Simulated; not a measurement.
# PtC6O6K2, r2SCAN: a self-consistent calculation at fixed positions

Program: an electronic-structure code (development build), plane waves with its own PAW datasets. The cell is a known structure type with other elements put in, at an estimated volume. It was generated, and needn't be a real material.

## Input

Lengths are in Å, energies in eV and positions fractional. Keys for the starting density, mixing and convergence are left out.

```yaml
crystal:
  lattice:
    - [3.702129, 6.412272, 0.0]
    - [-3.702129, 6.412272, 0.0]
    - [0.0, 0.0, 6.671623]
  atoms:
    - { symbol: Pt, position: [0.0, 0.0, 0.0] }
    - { symbol: C, position: [0.2222, 0.0, 0.1748] }
    - { symbol: C, position: [0.7778, 0.2222, 0.1748] }
    - { symbol: C, position: [0.0, 0.7778, 0.1748] }
    - { symbol: C, position: [0.7778, 0.0, 0.8252] }
    - { symbol: C, position: [0.0, 0.2222, 0.8252] }
    - { symbol: C, position: [0.2222, 0.7778, 0.8252] }
    - { symbol: O, position: [0.346, 0.0, 0.2753] }
    - { symbol: O, position: [0.654, 0.346, 0.2753] }
    - { symbol: O, position: [0.0, 0.654, 0.2753] }
    - { symbol: O, position: [0.654, 0.0, 0.7247] }
    - { symbol: O, position: [0.0, 0.346, 0.7247] }
    - { symbol: O, position: [0.346, 0.654, 0.7247] }
    - { symbol: K, position: [0.33333, 0.33334, 0.5] }
    - { symbol: K, position: [0.66667, 0.66666, 0.5] }
kpoints:
  mp_grid: { grid: [3, 3, 3], shift: [0.0, 0.0, 0.0] }
magnetization:
  spin_polarized: false
scf:
  occupations: { method: gaussian, width: 0.1183 }
  lower_state_search: "off"
hamiltonian:
  pseudopotentials: { kind: paw }
  xc: r2scan
basis:
  ecutwfc: 500
```

## Result

- Free energy: -20525.3208 eV per cell, -1368.3547 eV per atom (its zero depends on the PAW datasets)
- Energy extrapolated to zero smearing: -20525.2003 eV per cell
- Valence electrons: 96
- k-points at the start of the run: 7
- Spin: not polarised

Electrons near each atom are the smooth valence density's integral over a sphere (radii in Å: Pt 1.40, C 1.06, O 0.95, K 1.40). The spheres may overlap, only waves up to 11 Å⁻¹ are summed, and the values aren't ionic charges.

| Atom | Electrons |
|---|---|
| Pt 1 | 17.82 |
| C 2 | 5.00 |
| C 3 | 5.00 |
| C 4 | 5.00 |
| C 5 | 5.00 |
| C 6 | 5.00 |
| C 7 | 5.00 |
| O 8 | 6.08 |
| O 9 | 6.08 |
| O 10 | 6.08 |
| O 11 | 6.08 |
| O 12 | 6.08 |
| O 13 | 6.08 |
| K 14 | 7.81 |
| K 15 | 7.81 |

Long-wave Fourier components of the smooth valence density, as its integral over the cell times exp(-iG·r), in electrons:

| h k l | d, Å | Re | Im |
|---|---|---|---|
| 0 0 1 | 6.672 | 5.12 | 0.00 |
| 0 1 0 | 6.412 | 16.3 | 0.00 |
| 1 1 0 | 6.412 | 16.3 | 0.00 |
| 1 0 0 | 6.412 | 16.3 | 0.00 |
| 0 1 1 | 4.623 | 25.1 | 0.00 |
| 0 1 -1 | 4.623 | 25.1 | 0.00 |
| 1 0 1 | 4.623 | 25.1 | 0.00 |
| 1 0 -1 | 4.623 | 25.1 | 0.00 |
| 1 1 1 | 4.623 | 25.1 | 0.00 |
| 1 1 -1 | 4.623 | 25.1 | 0.00 |
| 1 2 0 | 3.702 | 6.82 | 0.00 |
| 1 -1 0 | 3.702 | 6.82 | 0.00 |
| 2 1 0 | 3.702 | 6.82 | 0.00 |
| 0 0 2 | 3.336 | -12.2 | 0.00 |

This state isn't known to be the ground state.
